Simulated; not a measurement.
# In8Ni2La2, PBE: a self-consistent calculation at fixed positions

Program: an electronic-structure code (development build), plane waves with its own PAW datasets. The cell is strained, with displaced atoms. It was generated, and needn't be a real material.

## Input

Lengths are in Å, energies in eV and positions fractional. Keys for the starting density, mixing and convergence are left out.

```yaml
crystal:
  lattice:
    - [4.426532, 0.019711, -0.028463]
    - [2.176115, -8.549845, 0.072222]
    - [0.045858, 0.073901, -7.190891]
  atoms:
    - { symbol: In, position: [0.491124, 0.999399, 0.008478] }
    - { symbol: In, position: [0.487124, 0.99888, 0.50482] }
    - { symbol: Ni, position: [0.780181, 0.458069, 0.742429] }
    - { symbol: Ni, position: [0.229538, 0.543028, 0.253703] }
    - { symbol: In, position: [0.311705, 0.384379, 0.963589] }
    - { symbol: In, position: [0.698833, 0.622808, 0.444116] }
    - { symbol: In, position: [0.689406, 0.62373, 0.04323] }
    - { symbol: In, position: [0.312974, 0.382558, 0.555142] }
    - { symbol: La, position: [0.124183, 0.755973, 0.743739] }
    - { symbol: La, position: [0.882546, 0.232749, 0.246277] }
    - { symbol: In, position: [0.896999, 0.157318, 0.753475] }
    - { symbol: In, position: [0.079928, 0.848317, 0.245424] }
kpoints:
  mp_grid: { grid: [4, 2, 3], shift: [0.0, 0.0, 0.5] }
magnetization:
  spin_polarized: false
scf:
  occupations: { method: fermi_dirac }
  lower_state_search: "off"
hamiltonian:
  pseudopotentials: { kind: paw }
  xc: pbe
basis:
  ecutwfc: 420
```

## Result

- Free energy: -68967.0576 eV per cell, -5747.2548 eV per atom (its zero depends on the PAW datasets)
- Energy extrapolated to zero smearing: -68966.9755 eV per cell
- Valence electrons: 162
- k-points at the start of the run: 14
- Spin: not polarised

Electrons near each atom are the smooth valence density's integral over a sphere (radii in Å: In 1.40, Ni 1.38, La 1.40). The spheres may overlap, only waves up to 11 Å⁻¹ are summed, and the values aren't ionic charges.

| Atom | Electrons |
|---|---|
| In 1 | 11.47 |
| In 2 | 11.46 |
| Ni 3 | 17.72 |
| Ni 4 | 17.74 |
| In 5 | 11.61 |
| In 6 | 11.63 |
| In 7 | 11.60 |
| In 8 | 11.62 |
| La 9 | 8.22 |
| La 10 | 8.21 |
| In 11 | 11.51 |
| In 12 | 11.53 |

Long-wave Fourier components of the smooth valence density, as its integral over the cell times exp(-iG·r), in electrons:

| h k l | d, Å | Re | Im |
|---|---|---|---|
| 0 1 0 | 8.558 | -29.5 | 0.80 |
| 0 0 1 | 7.189 | -0.11 | -0.82 |
| 0 1 -1 | 5.561 | -18.6 | 0.66 |
| 0 1 1 | 5.451 | 20.5 | -1.25 |
| 1 0 0 | 4.294 | -3.02 | -0.22 |
| 0 2 0 | 4.279 | 29.2 | -0.75 |
| 1 1 0 | 4.276 | -3.19 | 0.17 |
| 1 0 1 | 3.715 | -22.4 | 0.00 |
| 0 2 -1 | 3.710 | 9.76 | 0.25 |
| 1 1 1 | 3.687 | 20.1 | 0.36 |
| 1 1 -1 | 3.664 | -19.1 | 0.32 |
| 1 0 -1 | 3.659 | 21.5 | -0.34 |
| 0 2 1 | 3.645 | -11.4 | -0.58 |
| 0 0 2 | 3.595 | -11.3 | -3.56 |

This state isn't known to be the ground state.
